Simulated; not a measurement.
# Cr2Se4, LDA +U: a self-consistent calculation at fixed positions

Program: an electronic-structure code (development build), plane waves with its own PAW datasets. The cell is a known structure type with other elements put in, at an estimated volume. It was generated, and needn't be a real material.

## Input

Lengths are in Å, energies in eV and positions fractional. Keys for the starting density, mixing and convergence are left out.

```yaml
crystal:
  lattice:
    - [4.79770348, 0.0, 0.0]
    - [0.0, 5.77641906, 0.0]
    - [0.0, 0.0, 3.5813002]
  atoms:
    - { symbol: Cr, position: [0.0, 0.0, 0.0] }
    - { symbol: Cr, position: [0.5, 0.5, 0.5] }
    - { symbol: Se, position: [0.2134, 0.369, 0.0] }
    - { symbol: Se, position: [0.7866, 0.631, 0.0] }
    - { symbol: Se, position: [0.7134, 0.131, 0.5] }
    - { symbol: Se, position: [0.2866, 0.869, 0.5] }
kpoints:
  mp_grid: { grid: [4, 3, 5], shift: [0.5, 0.0, 0.5] }
magnetization:
  spin_polarized: false
scf:
  occupations: { method: fermi_dirac }
  lower_state_search: "off"
hamiltonian:
  pseudopotentials: { kind: paw }
  xc: lda
  hubbard:
    projectors: all-electron-ortho-atomic
    sites: [{ species: Cr, l: d, u_eff: 6.64 }]
basis:
  ecutwfc: 420
```

## Result

- Free energy: -28168.4390 eV per cell, -4694.7398 eV per atom (its zero depends on the PAW datasets)
- Energy extrapolated to zero smearing: -28168.4389 eV per cell
- Valence electrons: 92
- k-points at the start of the run: 12
- Spin: not polarised

Electrons near each atom are the smooth valence density's integral over a sphere (radii in Å: Cr 1.40, Se 1.40). The spheres may overlap, only waves up to 11 Å⁻¹ are summed, and the values aren't ionic charges.

| Atom | Electrons |
|---|---|
| Cr 1 | 13.94 |
| Cr 2 | 13.94 |
| Se 3 | 15.29 |
| Se 4 | 15.29 |
| Se 5 | 15.29 |
| Se 6 | 15.29 |

Eigenvalues of the Hubbard occupation matrices (for one spin):

- Cr 1 3d: 0.07 0.30 0.42 0.91 0.92
- Cr 2 3d: 0.07 0.30 0.42 0.91 0.92

Long-wave Fourier components of the smooth valence density, as the integral over the cell of the density times exp(-iG·r), in electrons:

| h k l | d, Å | Re | Im |
|---|---|---|---|
| 1 1 0 | 3.691 | 13.7 | 0.00 |
| 1 -1 0 | 3.691 | 13.7 | 0.00 |
| 0 1 1 | 3.044 | -10.7 | 0.00 |
| 0 1 -1 | 3.044 | -10.7 | 0.00 |
| 0 2 0 | 2.888 | 15.1 | 0.00 |
| 1 0 1 | 2.870 | 28.0 | 0.00 |
| 1 0 -1 | 2.870 | 28.0 | 0.00 |
| 1 1 1 | 2.570 | -27.9 | 0.00 |
| 1 1 -1 | 2.570 | -27.9 | 0.00 |
| 1 -1 1 | 2.570 | 27.9 | 0.00 |
| 1 -1 -1 | 2.570 | 27.9 | 0.00 |
| 1 2 0 | 2.474 | 36.5 | 0.00 |
| 1 -2 0 | 2.474 | -36.5 | 0.00 |
| 2 0 0 | 2.399 | -17.4 | 0.00 |

This state isn't known to be the ground state. Spin polarisation was switched off, and a magnetic state may lie much lower.
